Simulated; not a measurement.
# Ga4Pr2, PBE: a self-consistent calculation at fixed positions

Program: an electronic-structure code (development build), plane waves with its own PAW datasets. The cell matches entry 1523114 of the Crystallography Open Database, at 0.983 times its volume per atom.

## Input

Lengths are in Å, energies in eV and positions fractional. Keys for the starting density, mixing and convergence are left out.

```yaml
crystal:
  lattice:
    - [2.12798353, 3.68577685, 0.0]
    - [6.38395059, -3.68577685, 0.0]
    - [0.0, 0.0, 4.26193337]
  atoms:
    - { symbol: Ga, position: [0.0, 0.3333, 0.5] }
    - { symbol: Ga, position: [0.5, 0.8333, 0.5] }
    - { symbol: Ga, position: [0.49995, 0.16665, 0.5] }
    - { symbol: Ga, position: [0.99995, 0.66665, 0.5] }
    - { symbol: Pr, position: [0.0, 0.0, 0.0], spin: 2.0 }
    - { symbol: Pr, position: [0.5, 0.5, 0.0], spin: -2.0 }
kpoints:
  mp_grid: { grid: [4, 3, 4], shift: [0.5, 0.0, 0.0] }
magnetization:
  spin_polarized: true
scf:
  occupations: { method: fermi_dirac }
hamiltonian:
  pseudopotentials: { kind: paw }
  xc: pbe
basis:
  ecutwfc: 420
```

## Result

- Free energy: -29005.0438 eV per cell, -4834.1740 eV per atom (its zero depends on the PAW datasets)
- Energy extrapolated to zero smearing: -29004.8412 eV per cell
- Valence electrons: 78
- k-points at the start of the run: 24 (the crystal's symmetry wasn't imposed)
- Spin: collinear
- Total spin moment of the cell: about 0.0 μB

Electrons near each atom are the smooth valence density's integral over a sphere (radii in Å: Ga 1.40, Pr 1.40). The spheres may overlap, only waves up to 11 Å⁻¹ are summed, and the values aren't ionic charges. The spin moments are the program's own, from other spheres that don't overlap.

| Atom | Electrons | Spin moment, μB |
|---|---|---|
| Ga 1 | 12.28 | 0.00 |
| Ga 2 | 12.28 | 0.00 |
| Ga 3 | 12.28 | 0.00 |
| Ga 4 | 12.28 | 0.00 |
| Pr 5 | 10.38 | 2.15 |
| Pr 6 | 10.38 | -2.15 |

Long-wave Fourier components of the smooth valence density, as its integral over the cell times exp(-iG·r), in electrons:

| h k l | d, Å | Re | Im |
|---|---|---|---|
| 0 0 1 | 4.262 | -26.1 | 0.00 |
| 1 -1 0 | 3.686 | -5.86 | 0.00 |
| 0 2 0 | 3.686 | -5.88 | -0.01 |
| 1 1 0 | 3.686 | -5.87 | -0.01 |
| 1 -1 1 | 2.788 | 27.4 | 0.00 |
| 1 -1 -1 | 2.788 | 27.4 | 0.00 |
| 0 2 1 | 2.788 | 27.4 | 0.01 |
| 0 2 -1 | 2.788 | 27.4 | 0.01 |
| 1 1 1 | 2.788 | 27.4 | 0.01 |
| 1 1 -1 | 2.788 | 27.4 | 0.01 |
| 0 0 2 | 2.131 | 34.8 | 0.00 |
| 1 -3 0 | 2.128 | 34.7 | -0.01 |
| 2 0 0 | 2.128 | 34.8 | 0.01 |
| 1 3 0 | 2.128 | 34.7 | 0.02 |

This state isn't known to be the ground state. An open f shell has many self-consistent states, and a run often ends in a higher one.
